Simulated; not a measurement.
# Se8Mn2Nd4, a composed functional: a self-consistent calculation at fixed positions

Program: an electronic-structure code (development build), plane waves with its own PAW datasets. The cell is a known structure type with other elements put in, at an estimated volume. It was generated, and needn't be a real material.

## Input

Lengths are in Å, energies in eV and positions fractional. Keys for the starting density, mixing and convergence are left out.

```yaml
crystal:
  lattice:
    - [0.0, 5.870457, 5.870457]
    - [5.870457, 0.0, 5.870457]
    - [5.870457, 5.870457, 0.0]
  atoms:
    - { symbol: Se, position: [0.375, 0.375, 0.375] }
    - { symbol: Se, position: [0.375, 0.875, 0.875] }
    - { symbol: Se, position: [0.375, 0.375, 0.875] }
    - { symbol: Se, position: [0.875, 0.375, 0.875] }
    - { symbol: Se, position: [0.875, 0.375, 0.375] }
    - { symbol: Se, position: [0.875, 0.875, 0.875] }
    - { symbol: Se, position: [0.375, 0.875, 0.375] }
    - { symbol: Se, position: [0.875, 0.875, 0.375] }
    - { symbol: Mn, position: [0.0, 0.0, 0.0] }
    - { symbol: Mn, position: [0.25, 0.25, 0.25] }
    - { symbol: Nd, position: [0.625, 0.625, 0.625] }
    - { symbol: Nd, position: [0.125, 0.625, 0.625] }
    - { symbol: Nd, position: [0.625, 0.625, 0.125] }
    - { symbol: Nd, position: [0.625, 0.125, 0.625] }
kpoints:
  mp_grid: { grid: [3, 3, 3], shift: [0.0, 0.0, 0.0] }
magnetization:
  spin_polarized: false
scf:
  occupations: { method: fermi_dirac }
  lower_state_search: standard
hamiltonian:
  pseudopotentials: { kind: paw }
  xc: { exchange: r2scan, correlation: pbe }
basis:
  ecutwfc: 500
```

## Result

- Free energy: -81011.0061 eV per cell, -5786.5004 eV per atom (its zero depends on the PAW datasets)
- Energy extrapolated to zero smearing: -81010.2209 eV per cell
- Valence electrons: 214
- k-points at the start of the run: 14 (the crystal's symmetry wasn't imposed)
- Spin: not polarised

Electrons near each atom are the smooth valence density's integral over a sphere (radii in Å: Se 1.40, Mn 1.40, Nd 1.40). The spheres may overlap, only waves up to 11 Å⁻¹ are summed, and the values aren't ionic charges.

| Atom | Electrons |
|---|---|
| Se 1 | 15.15 |
| Se 2 | 15.15 |
| Se 3 | 15.15 |
| Se 4 | 15.15 |
| Se 5 | 15.15 |
| Se 6 | 15.15 |
| Se 7 | 15.15 |
| Se 8 | 15.15 |
| Mn 9 | 14.07 |
| Mn 10 | 14.07 |
| Nd 11 | 11.49 |
| Nd 12 | 11.49 |
| Nd 13 | 11.49 |
| Nd 14 | 11.49 |

Long-wave Fourier components of the smooth valence density, as its integral over the cell times exp(-iG·r), in electrons:

| h k l | d, Å | Re | Im |
|---|---|---|---|
| 0 0 1 | 6.779 | -2.71 | 2.71 |
| 0 1 0 | 6.779 | -2.71 | 2.71 |
| 1 0 0 | 6.779 | -2.71 | 2.71 |
| 1 1 1 | 6.779 | -2.71 | -2.71 |
| 0 1 -1 | 4.151 | 23.9 | 0.00 |
| 1 0 -1 | 4.151 | 23.9 | 0.00 |
| 1 1 2 | 4.151 | 23.9 | 0.00 |
| 1 2 1 | 4.151 | 23.9 | 0.00 |
| 1 -1 0 | 4.151 | 23.9 | 0.00 |
| 2 1 1 | 4.151 | 23.9 | 0.00 |
| 0 1 2 | 3.540 | 22.3 | 22.3 |
| 0 2 1 | 3.540 | 22.3 | 22.3 |
| 1 0 2 | 3.540 | 22.3 | 22.3 |
| 1 1 -1 | 3.540 | 22.3 | -22.3 |

This state isn't known to be the ground state.
